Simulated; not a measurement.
# K4F8C2Te2, r2SCAN: a self-consistent calculation at fixed positions

Program: an electronic-structure code (development build), plane waves with its own PAW datasets. The cell is a known structure type with other elements put in, at an estimated volume. It was generated, and needn't be a real material.

## Input

Lengths are in Å, energies in eV and positions fractional. Keys for the starting density, mixing and convergence are left out.

```yaml
crystal:
  lattice:
    - [6.334313, 0.0, 0.0]
    - [3.167156, -7.032171, 0.0]
    - [0.0, 0.0, -6.552287]
  atoms:
    - { symbol: K, position: [0.577, 0.846, 0.75] }
    - { symbol: K, position: [0.423, 0.154, 0.25] }
    - { symbol: F, position: [0.6585, 0.2156, 0.5424] }
    - { symbol: F, position: [0.3415, 0.7844, 0.0424] }
    - { symbol: F, position: [0.8741, 0.7844, 0.4576] }
    - { symbol: F, position: [0.1259, 0.2156, 0.9576] }
    - { symbol: F, position: [0.3415, 0.7844, 0.4576] }
    - { symbol: F, position: [0.6585, 0.2156, 0.9576] }
    - { symbol: F, position: [0.1259, 0.2156, 0.5424] }
    - { symbol: F, position: [0.8741, 0.7844, 0.0424] }
    - { symbol: C, position: [0.7719, 0.4562, 0.75] }
    - { symbol: C, position: [0.2281, 0.5438, 0.25] }
    - { symbol: K, position: [0.2521, 0.4958, 0.75] }
    - { symbol: K, position: [0.7479, 0.5042, 0.25] }
    - { symbol: Te, position: [0.89687, 0.20626, 0.75] }
    - { symbol: Te, position: [0.10313, 0.79374, 0.25] }
kpoints:
  mp_grid: { grid: [3, 3, 3], shift: [0.0, 0.0, 0.0] }
magnetization:
  spin_polarized: false
scf:
  occupations: { method: fermi_dirac }
  lower_state_search: "off"
hamiltonian:
  pseudopotentials: { kind: paw }
  xc: r2scan
basis:
  ecutwfc: 500
```

## Result

- Free energy: -27136.7333 eV per cell, -1696.0458 eV per atom (its zero depends on the PAW datasets)
- Energy extrapolated to zero smearing: -27136.4986 eV per cell
- Valence electrons: 132
- k-points at the start of the run: 8
- Spin: not polarised

Electrons near each atom are the smooth valence density's integral over a sphere (radii in Å: K 1.40, F 0.96, C 1.06, Te 1.40). The spheres may overlap, only waves up to 11 Å⁻¹ are summed, and the values aren't ionic charges.

| Atom | Electrons |
|---|---|
| K 1 | 7.87 |
| K 2 | 7.87 |
| F 3 | 6.75 |
| F 4 | 6.75 |
| F 5 | 6.75 |
| F 6 | 6.75 |
| F 7 | 6.75 |
| F 8 | 6.75 |
| F 9 | 6.75 |
| F 10 | 6.75 |
| C 11 | 3.79 |
| C 12 | 3.79 |
| K 13 | 7.80 |
| K 14 | 7.80 |
| Te 15 | 14.93 |
| Te 16 | 14.93 |

Long-wave Fourier components of the smooth valence density, as its integral over the cell times exp(-iG·r), in electrons:

| h k l | d, Å | Re | Im |
|---|---|---|---|
| 0 1 0 | 7.032 | 5.38 | 0.00 |
| 1 0 0 | 5.776 | 13.1 | 0.00 |
| 1 1 0 | 5.776 | 13.1 | 0.00 |
| 0 1 1 | 4.794 | 27.7 | 0.00 |
| 0 1 -1 | 4.794 | -27.7 | 0.00 |
| 1 0 1 | 4.333 | -14.5 | 0.00 |
| 1 0 -1 | 4.333 | 14.5 | 0.00 |
| 1 1 1 | 4.333 | 14.5 | 0.00 |
| 1 1 -1 | 4.333 | -14.5 | 0.00 |
| 1 2 0 | 3.768 | -12.9 | 0.00 |
| 1 -1 0 | 3.768 | -12.9 | 0.00 |
| 0 2 0 | 3.516 | -48.1 | 0.00 |
| 0 0 2 | 3.276 | -7.23 | 0.00 |
| 1 2 1 | 3.267 | 36.3 | 0.00 |

This state isn't known to be the ground state.
